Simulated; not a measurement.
# N2Rh6, a composed functional: a self-consistent calculation at fixed positions

Program: an electronic-structure code (development build), plane waves with its own PAW datasets. The cell is a known structure type with other elements put in, at an estimated volume. It was generated, and needn't be a real material.

## Input

Lengths are in Å, energies in eV and positions fractional. Keys for the starting density, mixing and convergence are left out.

```yaml
crystal:
  lattice:
    - [2.59614293, 4.49664705, 0.0]
    - [-2.59614293, 4.49664705, 0.0]
    - [0.0, 0.0, 4.13974431]
  atoms:
    - { symbol: "N", position: [0.3333, 0.3334, 0.25] }
    - { symbol: "N", position: [0.6666, 0.6667, 0.75] }
    - { symbol: Rh, position: [0.833, 0.833, 0.25] }
    - { symbol: Rh, position: [0.167, 0.666, 0.75] }
    - { symbol: Rh, position: [0.334, 0.833, 0.25] }
    - { symbol: Rh, position: [0.167, 0.167, 0.75] }
    - { symbol: Rh, position: [0.833, 0.334, 0.25] }
    - { symbol: Rh, position: [0.666, 0.167, 0.75] }
kpoints:
  mp_grid: { grid: [4, 4, 4], shift: [0.0, 0.0, 0.5] }
magnetization:
  spin_polarized: false
scf:
  occupations: { method: gaussian, width: 0.296 }
  lower_state_search: "off"
hamiltonian:
  pseudopotentials: { kind: paw }
  xc:
    exchange: { pbe: { weight: 1.0, kappa: 0.664, mu: 0.195 } }
    correlation: pbesol
total_charge: 2
basis:
  ecutwfc: 420
```

## Result

- Free energy: -39142.4134 eV per cell, -4892.8017 eV per atom (its zero depends on the PAW datasets)
- Energy extrapolated to zero smearing: -39142.1604 eV per cell
- Valence electrons: 110
- k-points at the start of the run: 14
- Spin: not polarised

Electrons near each atom are the smooth valence density's integral over a sphere (radii in Å: N 1.02, Rh 1.40). The spheres may overlap, only waves up to 11 Å⁻¹ are summed, and the values aren't ionic charges.

| Atom | Electrons |
|---|---|
| N 1 | 4.29 |
| N 2 | 4.29 |
| Rh 3 | 16.25 |
| Rh 4 | 16.25 |
| Rh 5 | 16.25 |
| Rh 6 | 16.25 |
| Rh 7 | 16.25 |
| Rh 8 | 16.25 |

Long-wave Fourier components of the smooth valence density, as its integral over the cell times exp(-iG·r), in electrons:

| h k l | d, Å | Re | Im |
|---|---|---|---|
| 0 1 0 | 4.497 | 9.34 | 0.00 |
| 1 0 0 | 4.497 | 9.34 | 0.00 |
| 1 1 0 | 4.497 | 9.34 | 0.00 |
| 0 1 1 | 3.046 | 13.0 | 0.00 |
| 0 1 -1 | 3.046 | -13.0 | 0.00 |
| 1 0 1 | 3.046 | 13.0 | 0.00 |
| 1 0 -1 | 3.046 | -13.0 | 0.00 |
| 1 1 1 | 3.046 | -13.0 | 0.00 |
| 1 1 -1 | 3.046 | 13.0 | 0.00 |
| 1 -1 0 | 2.596 | -12.9 | 0.00 |
| 1 2 0 | 2.596 | -12.9 | 0.00 |
| 2 1 0 | 2.596 | -12.9 | 0.00 |
| 0 2 0 | 2.248 | -25.8 | 0.00 |
| 2 0 0 | 2.248 | -25.8 | 0.00 |

This state isn't known to be the ground state.
